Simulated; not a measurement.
# MnGeNi2, HSE06 with spin-orbit coupling: a self-consistent calculation at fixed positions

Program: an electronic-structure code (development build), plane waves with its own PAW datasets. The cell is a known structure type with other elements put in, at an estimated volume. It was generated, and needn't be a real material.

## Input

Lengths are in Å, energies in eV and positions fractional. Keys for the starting density, mixing and convergence are left out.

```yaml
crystal:
  lattice:
    - [0.0, 2.930944, 2.930944]
    - [2.930944, 0.0, 2.930944]
    - [2.930944, 2.930944, 0.0]
  atoms:
    - { symbol: Mn, position: [0.5, 0.5, 0.5], spin: 4.5, spin_axis: [0.70711, 0.70711, 0.0] }
    - { symbol: Ge, position: [0.0, 0.0, 0.0] }
    - { symbol: Ni, position: [0.25, 0.25, 0.25], spin: 2, spin_axis: [0.70711, 0.70711, 0.0] }
    - { symbol: Ni, position: [0.75, 0.75, 0.75], spin: 2, spin_axis: [0.70711, 0.70711, 0.0] }
kpoints:
  mp_grid: { grid: [5, 5, 5], shift: [0, 0, 0] }
magnetization:
  noncollinear: true
  spin_orbit: true
scf:
  occupations: { method: cold, width: 0.0332 }
hamiltonian:
  pseudopotentials: { kind: paw_fr }
  xc: hse06
basis:
  ecutwfc: 420
```

## Result

- Free energy: -19869.5606 eV per cell, -4967.3902 eV per atom (its zero depends on the PAW datasets)
- Energy extrapolated to zero smearing: -19869.5606 eV per cell
- Valence electrons: 65
- k-points at the start of the run: 27
- Spin: spinor wavefunctions
- Total spin moment of the cell: about (3.7, 3.7, 0.0) μB

Electrons near each atom are the smooth valence density's integral over a sphere (radii in Å: Mn 1.40, Ge 1.40, Ni 1.38). The spheres may overlap, only waves up to 11 Å⁻¹ are summed, and the values aren't ionic charges. The spin moments are the program's own, under a smooth weight round each atom that overlaps its neighbours', so an atom can show some of a neighbour's spin and they needn't add up to the total.

| Atom | Electrons | Spin moment (x, y, z), μB |
|---|---|---|
| Mn 1 | 14.60 | 2.72, 2.72, 0.00 |
| Ge 2 | 13.34 | -0.02, -0.02, 0.00 |
| Ni 3 | 18.03 | 0.47, 0.47, 0.00 |
| Ni 4 | 18.03 | 0.47, 0.47, 0.00 |

Long-wave Fourier components of the smooth valence density, as the integral over the cell of the density times exp(-iG·r), in electrons:

| h k l | d, Å | Re | Im |
|---|---|---|---|
| 0 0 1 | 3.384 | -0.78 | 0.00 |
| 0 1 0 | 3.384 | -0.78 | 0.00 |
| 1 0 0 | 3.384 | -0.78 | 0.00 |
| 1 1 1 | 3.384 | -0.78 | 0.00 |
| 0 1 1 | 2.931 | -7.30 | 0.00 |
| 1 0 1 | 2.931 | -7.30 | 0.00 |
| 1 1 0 | 2.931 | -7.30 | 0.00 |
| 0 1 -1 | 2.072 | 36.9 | 0.00 |
| 1 0 -1 | 2.072 | 36.9 | 0.00 |
| 1 1 2 | 2.072 | 36.9 | 0.00 |
| 1 2 1 | 2.072 | 36.9 | 0.00 |
| 1 -1 0 | 2.072 | 36.9 | 0.00 |
| 2 1 1 | 2.072 | 36.9 | 0.00 |
| 0 1 2 | 1.767 | -0.03 | 0.00 |

This state isn't known to be the ground state.
